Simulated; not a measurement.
# Sn4Ta2, PBEsol: a self-consistent calculation at fixed positions

Program: an electronic-structure code (development build), plane waves with its own PAW datasets. The cell is a known structure type with other elements put in, at an estimated volume. It was generated, and needn't be a real material.

## Input

Lengths are in Å, energies in eV and positions fractional. Keys for the starting density, mixing and convergence are left out.

```yaml
crystal:
  lattice:
    - [0.0, 0.0, 5.450892]
    - [3.346797, -3.346797, 2.725446]
    - [3.346797, 3.346797, -2.725446]
  atoms:
    - { symbol: Sn, position: [0.6603, 0.5, 0.8206] }
    - { symbol: Sn, position: [0.1603, 0.1794, 0.5] }
    - { symbol: Sn, position: [0.3397, 0.5, 0.1794] }
    - { symbol: Sn, position: [0.8397, 0.8206, 0.5] }
    - { symbol: Ta, position: [0.25, 0.0, 0.0] }
    - { symbol: Ta, position: [0.75, 0.0, 0.0] }
kpoints:
  mp_grid: { grid: [4, 4, 4], shift: [0.0, 0.0, 0.0] }
magnetization:
  spin_polarized: false
scf:
  occupations: { method: fermi_dirac }
  lower_state_search: "off"
hamiltonian:
  pseudopotentials: { kind: paw }
  xc: pbesol
basis:
  ecutwfc: 420
```

## Result

- Free energy: -43412.1936 eV per cell, -7235.3656 eV per atom (its zero depends on the PAW datasets)
- Energy extrapolated to zero smearing: -43412.1344 eV per cell
- Valence electrons: 82
- k-points at the start of the run: 13
- Spin: not polarised

Electrons near each atom are the smooth valence density's integral over a sphere (radii in Å: Sn 1.40, Ta 1.40). The spheres may overlap, only waves up to 11 Å⁻¹ are summed, and the values aren't ionic charges.

| Atom | Electrons |
|---|---|
| Sn 1 | 12.44 |
| Sn 2 | 12.44 |
| Sn 3 | 12.44 |
| Sn 4 | 12.44 |
| Ta 5 | 11.45 |
| Ta 6 | 11.45 |

Long-wave Fourier components of the smooth valence density, as its integral over the cell times exp(-iG·r), in electrons:

| h k l | d, Å | Re | Im |
|---|---|---|---|
| 0 0 1 | 4.733 | 6.93 | 0.00 |
| 0 1 0 | 4.733 | 6.93 | 0.00 |
| 0 1 1 | 3.347 | -0.39 | 0.00 |
| 0 1 -1 | 3.347 | -0.39 | 0.00 |
| 2 1 -1 | 2.725 | 18.4 | 0.00 |
| 1 0 1 | 2.624 | -21.9 | 0.00 |
| 1 0 -2 | 2.624 | 21.9 | 0.00 |
| 1 1 1 | 2.624 | 21.9 | 0.00 |
| 1 1 -2 | 2.624 | -21.9 | 0.00 |
| 1 2 0 | 2.624 | -21.9 | 0.00 |
| 1 2 -1 | 2.624 | 21.9 | 0.00 |
| 1 -1 0 | 2.624 | 21.9 | 0.00 |
| 1 -1 -1 | 2.624 | -21.9 | 0.00 |
| 0 0 2 | 2.366 | 14.1 | 0.00 |

This state isn't known to be the ground state.
